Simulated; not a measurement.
# KLaRh2, r2SCAN: a self-consistent calculation at fixed positions

Program: an electronic-structure code (development build), plane waves with its own PAW datasets. The cell is a known structure type with other elements put in, at an estimated volume. It was generated, and needn't be a real material.

## Input

Lengths are in Å, energies in eV and positions fractional. Keys for the starting density, mixing and convergence are left out.

```yaml
crystal:
  lattice:
    - [3.821031, 0.0, 0.0]
    - [-1.910516, 3.309116, 0.0]
    - [-1.910516, 1.103039, 6.440678]
  atoms:
    - { symbol: K, position: [0.0, 0.0, 0.0] }
    - { symbol: La, position: [0.5, 0.5, 0.5] }
    - { symbol: Rh, position: [0.24, 0.76, 0.72] }
    - { symbol: Rh, position: [0.76, 0.24, 0.28] }
kpoints:
  mp_grid: { grid: [6, 6, 3], shift: [0.0, 0.0, 0.0] }
magnetization:
  spin_polarized: false
scf:
  occupations: { method: fermi_dirac, width: 0.077 }
  lower_state_search: "off"
hamiltonian:
  pseudopotentials: { kind: paw }
  xc: r2scan
basis:
  ecutwfc: 500
```

## Result

- Free energy: -20635.5615 eV per cell, -5158.8904 eV per atom (its zero depends on the PAW datasets)
- Energy extrapolated to zero smearing: -20635.5429 eV per cell
- Valence electrons: 54
- k-points at the start of the run: 34
- Spin: not polarised

Electrons near each atom are the smooth valence density's integral over a sphere (radii in Å: K 1.40, La 1.40, Rh 1.40). The spheres may overlap, only waves up to 11 Å⁻¹ are summed, and the values aren't ionic charges.

| Atom | Electrons |
|---|---|
| K 1 | 8.11 |
| La 2 | 8.81 |
| Rh 3 | 16.55 |
| Rh 4 | 16.55 |

Long-wave Fourier components of the smooth valence density, as its integral over the cell times exp(-iG·r), in electrons:

| h k l | d, Å | Re | Im |
|---|---|---|---|
| 0 0 1 | 6.441 | -6.74 | 0.00 |
| 1 0 0 | 3.262 | 2.25 | 0.00 |
| 0 1 0 | 3.262 | 2.25 | 0.00 |
| 1 -1 -1 | 3.262 | 2.24 | 0.00 |
| 0 0 2 | 3.220 | -11.4 | 0.00 |
| 0 1 1 | 3.131 | -12.7 | 0.00 |
| 1 0 -1 | 3.131 | -12.7 | 0.00 |
| 1 -1 0 | 3.131 | -12.7 | 0.00 |
| 0 1 -1 | 2.730 | 27.3 | 0.00 |
| 1 0 1 | 2.730 | 27.3 | 0.00 |
| 1 -1 -2 | 2.730 | 27.3 | 0.00 |
| 1 0 -2 | 2.514 | 7.13 | 0.00 |
| 0 1 2 | 2.514 | 7.13 | 0.00 |
| 1 -1 1 | 2.514 | 7.14 | 0.00 |

This state isn't known to be the ground state.
